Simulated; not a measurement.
# Rb2H4Ca4NGe, a composed functional: a self-consistent calculation at fixed positions

Program: an electronic-structure code (development build), plane waves with its own PAW datasets. The cell is a stack of two films. It was generated, and needn't be a real material.

## Input

Lengths are in Å, energies in eV and positions fractional. Keys for the starting density, mixing and convergence are left out.

```yaml
crystal:
  lattice:
    - [4.63819, -0.001746, 0.000413]
    - [-0.001746, 4.63596, -0.001672]
    - [0.001151, -0.004661, 12.932362]
  atoms:
    - { symbol: Rb, position: [0.037513, 0.394103, 0.455611] }
    - { symbol: Rb, position: [0.000364, 0.31439, 0.12536] }
    - { symbol: H, position: [0.49941, 0.848423, 0.109402] }
    - { symbol: H, position: [0.498787, 0.89415, 0.429504] }
    - { symbol: Ca, position: [0.556158, 0.828694, 0.275458] }
    - { symbol: H, position: [0.030315, 0.858955, 0.272132] }
    - { symbol: H, position: [0.49788, 0.345638, 0.275982] }
    - { symbol: "N", position: [0.080902, 0.850757, 0.663385] }
    - { symbol: Ge, position: [0.545461, 0.373166, 0.871312] }
    - { symbol: Ca, position: [0.094815, 0.911897, 0.856177] }
    - { symbol: Ca, position: [0.584886, 0.975131, 0.679326] }
    - { symbol: Ca, position: [0.069433, 0.412113, 0.668754] }
kpoints:
  mp_grid: { grid: [4, 4, 2], shift: [0.5, 0.5, 0.5] }
magnetization:
  spin_polarized: false
scf:
  occupations: { method: fermi_dirac }
  lower_state_search: "off"
hamiltonian:
  pseudopotentials: { kind: paw }
  xc:
    exchange: { pbe: { weight: 1.0, kappa: 0.837, mu: 0.1317 } }
    correlation: { pbe: { weight: 1.0, beta: 0.0434 } }
basis:
  ecutwfc: 420
```

## Result

- Free energy: -18336.6756 eV per cell, -1528.0563 eV per atom (its zero depends on the PAW datasets)
- Energy extrapolated to zero smearing: -18336.5974 eV per cell
- Valence electrons: 81
- k-points at the start of the run: 16
- Spin: not polarised

Electrons near each atom are the smooth valence density's integral over a sphere (radii in Å: Rb 1.40, H 0.66, Ca 1.40, N 1.02, Ge 1.40). The spheres may overlap, only waves up to 11 Å⁻¹ are summed, and the values aren't ionic charges.

| Atom | Electrons |
|---|---|
| Rb 1 | 7.46 |
| Rb 2 | 7.45 |
| H 3 | 0.59 |
| H 4 | 0.61 |
| Ca 5 | 8.50 |
| H 6 | 0.62 |
| H 7 | 0.62 |
| N 8 | 4.75 |
| Ge 9 | 12.68 |
| Ca 10 | 8.45 |
| Ca 11 | 8.60 |
| Ca 12 | 8.85 |

Long-wave Fourier components of the smooth valence density, as its integral over the cell times exp(-iG·r), in electrons:

| h k l | d, Å | Re | Im |
|---|---|---|---|
| 0 0 1 | 12.932 | -0.07 | 17.7 |
| 0 0 2 | 6.466 | -17.8 | 2.54 |
| 1 0 0 | 4.638 | 2.24 | -1.57 |
| 0 1 0 | 4.636 | -0.54 | -5.14 |
| 1 0 1 | 4.366 | -2.92 | 3.91 |
| 1 0 -1 | 4.366 | -10.7 | -0.24 |
| 0 1 -1 | 4.365 | -5.69 | -6.32 |
| 0 1 1 | 4.363 | 3.01 | -4.24 |
| 0 0 3 | 4.311 | -1.33 | 6.33 |
| 1 0 2 | 3.769 | 6.25 | -15.6 |
| 0 1 -2 | 3.769 | -9.95 | -4.74 |
| 1 0 -2 | 3.769 | 8.49 | 11.6 |
| 0 1 2 | 3.766 | -8.53 | -12.2 |
| 1 -1 0 | 3.280 | -6.10 | 4.32 |

This state isn't known to be the ground state.
